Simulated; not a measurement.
# Pd2CeGa3, r2SCAN with spin-orbit coupling: a self-consistent calculation at fixed positions

Program: an electronic-structure code (development build), plane waves with its own PAW datasets. The cell matches entry 1527129 of the Crystallography Open Database, at 0.989 times its volume per atom.

## Input

Lengths are in Å, energies in eV and positions fractional. Keys for the starting density, mixing and convergence are left out.

```yaml
crystal:
  lattice:
    - [5.376842, 0.0, 0.0]
    - [-2.688421, 4.656485, 0.0]
    - [0.0, 0.0, 4.238304]
  atoms:
    - { symbol: Pd, position: [0.3333, 0.6667, 0.0] }
    - { symbol: Pd, position: [0.6666, 0.3333, 0.0] }
    - { symbol: Ce, position: [0.0, 0.0, 0.0] }
    - { symbol: Ga, position: [0.5, 0.0, 0.5] }
    - { symbol: Ga, position: [0.5, 0.5, 0.5] }
    - { symbol: Ga, position: [0.0, 0.5, 0.5] }
kpoints:
  mp_grid: { grid: [4, 4, 4], shift: [0.0, 0.0, 0.0] }
magnetization:
  noncollinear: true
  spin_orbit: true
scf:
  occupations: { method: gaussian, width: 0.0123 }
hamiltonian:
  pseudopotentials: { kind: paw_fr }
  xc: r2scan
basis:
  ecutwfc: 500
```

## Result

- Free energy: -31899.8143 eV per cell, -5316.6357 eV per atom (its zero depends on the PAW datasets)
- Energy extrapolated to zero smearing: -31899.8142 eV per cell
- Valence electrons: 87
- k-points at the start of the run: 21
- Spin: spinor wavefunctions, with every site's spin moment under 0.01 μB

Electrons near each atom are the smooth valence density's integral over a sphere (radii in Å: Pd 1.40, Ce 1.40, Ga 1.40). The spheres may overlap, only waves up to 11 Å⁻¹ are summed, and the values aren't ionic charges.

| Atom | Electrons |
|---|---|
| Pd 1 | 17.51 |
| Pd 2 | 17.51 |
| Ce 3 | 9.16 |
| Ga 4 | 12.26 |
| Ga 5 | 12.26 |
| Ga 6 | 12.26 |

Long-wave Fourier components of the smooth valence density, as its integral over the cell times exp(-iG·r), in electrons:

| h k l | d, Å | Re | Im |
|---|---|---|---|
| 0 1 0 | 4.657 | -18.1 | 0.00 |
| 1 0 0 | 4.657 | -18.1 | 0.00 |
| 1 -1 0 | 4.657 | -18.1 | 0.00 |
| 0 0 1 | 4.238 | 3.98 | 0.00 |
| 0 1 1 | 3.134 | 2.04 | 0.00 |
| 0 1 -1 | 3.134 | 2.04 | 0.00 |
| 1 0 1 | 3.134 | 2.03 | 0.00 |
| 1 0 -1 | 3.134 | 2.03 | 0.00 |
| 1 -1 1 | 3.134 | 2.03 | 0.00 |
| 1 -1 -1 | 3.134 | 2.03 | 0.00 |
| 1 1 0 | 2.688 | 16.2 | 0.01 |
| 1 -2 0 | 2.688 | 16.2 | 0.01 |
| 2 -1 0 | 2.688 | 16.2 | 0.01 |
| 0 2 0 | 2.328 | 16.7 | 0.00 |

A later search on this cell and these settings reached a state 9.0 meV per atom lower, so the state above isn't the ground state. An open f shell has many self-consistent states, and a run often ends in a higher one.
